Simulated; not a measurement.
# S2Au, HSE06 with spin-orbit coupling: a self-consistent calculation at fixed positions

Program: an electronic-structure code (development build), plane waves with its own PAW datasets. The cell is a known structure type with other elements put in, at an estimated volume. It was generated, and needn't be a real material.

## Input

Lengths are in Å, energies in eV and positions fractional. Keys for the starting density, mixing and convergence are left out.

```yaml
crystal:
  lattice:
    - [3.314945, 0.0, 0.0]
    - [-1.657473, 2.870827, 0.0]
    - [0.0, -1.913882, 6.175935]
  atoms:
    - { symbol: S, position: [0.25, 0.5, 0.75] }
    - { symbol: S, position: [0.75, 0.5, 0.25] }
    - { symbol: Au, position: [0.0, 0.0, 0.0] }
kpoints:
  mp_grid: { grid: [4, 4, 2], shift: [0, 0, 0] }
magnetization:
  noncollinear: true
  spin_orbit: true
scf:
  occupations: { method: fermi_dirac }
hamiltonian:
  pseudopotentials: { kind: paw_fr }
  xc: hse06
basis:
  ecutwfc: 420
```

## Result

The hybrid ran on the mesh above. Its free energy and density were then corrected to a 6×7×3 mesh, by adding the change that a PBE run showed between the two meshes.

- Free energy: -14968.9036 eV per cell, -4989.6345 eV per atom (its zero depends on the PAW datasets)
- Valence electrons: 31
- k-points at the start of the run: 14
- Spin: spinor wavefunctions, with every site's spin moment under 0.01 μB

Electrons near each atom are the smooth valence density's integral over a sphere (radii in Å: S 1.32, Au 1.40). The spheres may overlap, only waves up to 11 Å⁻¹ are summed, and the values aren't ionic charges.

| Atom | Electrons |
|---|---|
| S 1 | 5.26 |
| S 2 | 5.26 |
| Au 3 | 18.06 |

Long-wave Fourier components of the smooth valence density, as its integral over the cell times exp(-iG·r), in electrons:

| h k l | d, Å | Re | Im |
|---|---|---|---|
| 0 0 1 | 6.176 | 16.6 | 0.00 |
| 0 0 2 | 3.088 | 6.57 | 0.00 |
| 1 0 0 | 2.837 | 11.0 | 0.00 |
| 1 -1 0 | 2.837 | 11.0 | 0.00 |
| 0 1 -1 | 2.837 | 11.0 | 0.00 |
| 1 0 -1 | 2.742 | 6.38 | 0.00 |
| 1 -1 1 | 2.742 | 6.38 | 0.00 |
| 0 1 0 | 2.742 | 6.38 | 0.00 |
| 1 0 1 | 2.440 | 12.6 | 0.00 |
| 0 1 -2 | 2.440 | 12.6 | 0.00 |
| 1 -1 -1 | 2.440 | 12.6 | 0.00 |
| 0 1 1 | 2.269 | 8.47 | 0.00 |
| 1 0 -2 | 2.269 | 8.47 | 0.00 |
| 1 -1 2 | 2.269 | 8.47 | 0.00 |

This state isn't known to be the ground state.
